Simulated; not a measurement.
# Cu2F2, PBE: a self-consistent calculation at fixed positions

Program: an electronic-structure code (development build), plane waves with its own PAW datasets. The cell is a known structure type with other elements put in, at an estimated volume. It was generated, and needn't be a real material.

## Input

Lengths are in Å, energies in eV and positions fractional. Keys for the starting density, mixing and convergence are left out.

```yaml
crystal:
  lattice:
    - [1.6582248, 2.87212623, 0.0]
    - [-1.6582248, 2.87212623, 0.0]
    - [0.0, 0.0, 5.42683859]
  atoms:
    - { symbol: Cu, position: [0.3333, 0.3334, 0.0], spin: 1, spin_axis: [-0.81618, 0.56885, -0.10131] }
    - { symbol: Cu, position: [0.6666, 0.6667, 0.5], spin: 1, spin_axis: [0.17832, -0.21101, -0.96108] }
    - { symbol: F, position: [0.3333, 0.3334, 0.375] }
    - { symbol: F, position: [0.6666, 0.6667, 0.875] }
kpoints:
  mp_grid: { grid: [6, 6, 4], shift: [0.0, 0.0, 0.5] }
magnetization:
  noncollinear: true
  spin_orbit: false
scf:
  occupations: { method: fermi_dirac }
hamiltonian:
  pseudopotentials: { kind: paw }
  xc: pbe
basis:
  ecutwfc: 420
```

## Result

- Free energy: -14864.4698 eV per cell, -3716.1175 eV per atom (its zero depends on the PAW datasets)
- Energy extrapolated to zero smearing: -14864.4295 eV per cell
- Valence electrons: 52
- k-points at the start of the run: 26
- Spin: spinor wavefunctions, with every site's spin moment under 0.01 μB

Electrons near each atom are the smooth valence density's integral over a sphere (radii in Å: Cu 1.40, F 0.96). The spheres may overlap, only waves up to 11 Å⁻¹ are summed, and the values aren't ionic charges.

| Atom | Electrons |
|---|---|
| Cu 1 | 18.51 |
| Cu 2 | 18.51 |
| F 3 | 6.74 |
| F 4 | 6.74 |

Long-wave Fourier components of the smooth valence density, as its integral over the cell times exp(-iG·r), in electrons:

| h k l | d, Å | Re | Im |
|---|---|---|---|
| 0 1 0 | 2.872 | -19.6 | 0.01 |
| 1 0 0 | 2.872 | -19.6 | -0.01 |
| 1 1 0 | 2.872 | -19.6 | 0.00 |
| 0 0 2 | 2.713 | 27.9 | 10.2 |
| 0 1 1 | 2.538 | -6.01 | -17.3 |
| 0 1 -1 | 2.538 | 5.99 | -17.3 |
| 1 0 1 | 2.538 | -5.99 | -17.3 |
| 1 0 -1 | 2.538 | 6.01 | -17.3 |
| 1 1 1 | 2.538 | 6.00 | 17.3 |
| 1 1 -1 | 2.538 | -6.00 | 17.3 |
| 0 1 2 | 1.972 | -11.4 | -3.90 |
| 0 1 -2 | 1.972 | -11.4 | 3.91 |
| 1 0 2 | 1.972 | -11.4 | -3.91 |
| 1 0 -2 | 1.972 | -11.4 | 3.90 |

This state isn't known to be the ground state.
